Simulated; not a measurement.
# CoB, PBE: a self-consistent calculation at fixed positions

Program: an electronic-structure code (development build), plane waves with its own PAW datasets. The cell is a known structure type with other elements put in, at an estimated volume. It was generated, and needn't be a real material.

## Input

Lengths are in Å, energies in eV and positions fractional. Keys for the starting density, mixing and convergence are left out.

```yaml
crystal:
  lattice:
    - [0.0, 2.019742, 2.019742]
    - [2.019742, 0.0, 2.019742]
    - [2.019742, 2.019742, 0.0]
  atoms:
    - { symbol: Co, position: [0.0, 0.0, 0.0] }
    - { symbol: B, position: [0.25, 0.25, 0.25] }
kpoints:
  mp_grid: { grid: [8, 8, 8], shift: [0.0, 0.0, 0.0] }
magnetization:
  spin_polarized: false
scf:
  occupations: { method: methfessel_paxton, width: 0.0543 }
  lower_state_search: "off"
hamiltonian:
  pseudopotentials: { kind: paw }
  xc: pbe
basis:
  ecutwfc: 420
```

## Result

- Free energy: -5280.2698 eV per cell, -2640.1349 eV per atom (its zero depends on the PAW datasets)
- Energy extrapolated to zero smearing: -5280.2698 eV per cell
- Valence electrons: 20
- k-points at the start of the run: 29
- Spin: not polarised

Electrons near each atom are the smooth valence density's integral over a sphere (radii in Å: Co 1.39, B 1.15). The spheres may overlap, only waves up to 11 Å⁻¹ are summed, and the values aren't ionic charges.

| Atom | Electrons |
|---|---|
| Co 1 | 18.05 |
| B 2 | 4.20 |

Long-wave Fourier components of the smooth valence density, as the integral over the cell of the density times exp(-iG·r), in electrons:

| h k l | d, Å | Re | Im |
|---|---|---|---|
| 0 0 1 | 2.332 | 10.8 | -0.91 |
| 0 1 0 | 2.332 | 10.8 | -0.91 |
| 1 0 0 | 2.332 | 10.8 | -0.91 |
| 1 1 1 | 2.332 | 10.8 | 0.91 |
| 0 1 1 | 2.020 | 9.09 | 0.00 |
| 1 0 1 | 2.020 | 9.09 | 0.00 |
| 1 1 0 | 2.020 | 9.09 | 0.00 |
| 0 1 -1 | 1.428 | 6.69 | 0.00 |
| 1 0 -1 | 1.428 | 6.69 | 0.00 |
| 1 1 2 | 1.428 | 6.69 | 0.00 |
| 1 2 1 | 1.428 | 6.69 | 0.00 |
| 1 -1 0 | 1.428 | 6.69 | 0.00 |
| 2 1 1 | 1.428 | 6.69 | 0.00 |
| 0 1 2 | 1.218 | 5.19 | -0.10 |

This state isn't known to be the ground state. Spin polarisation was switched off, and a magnetic state may lie much lower.
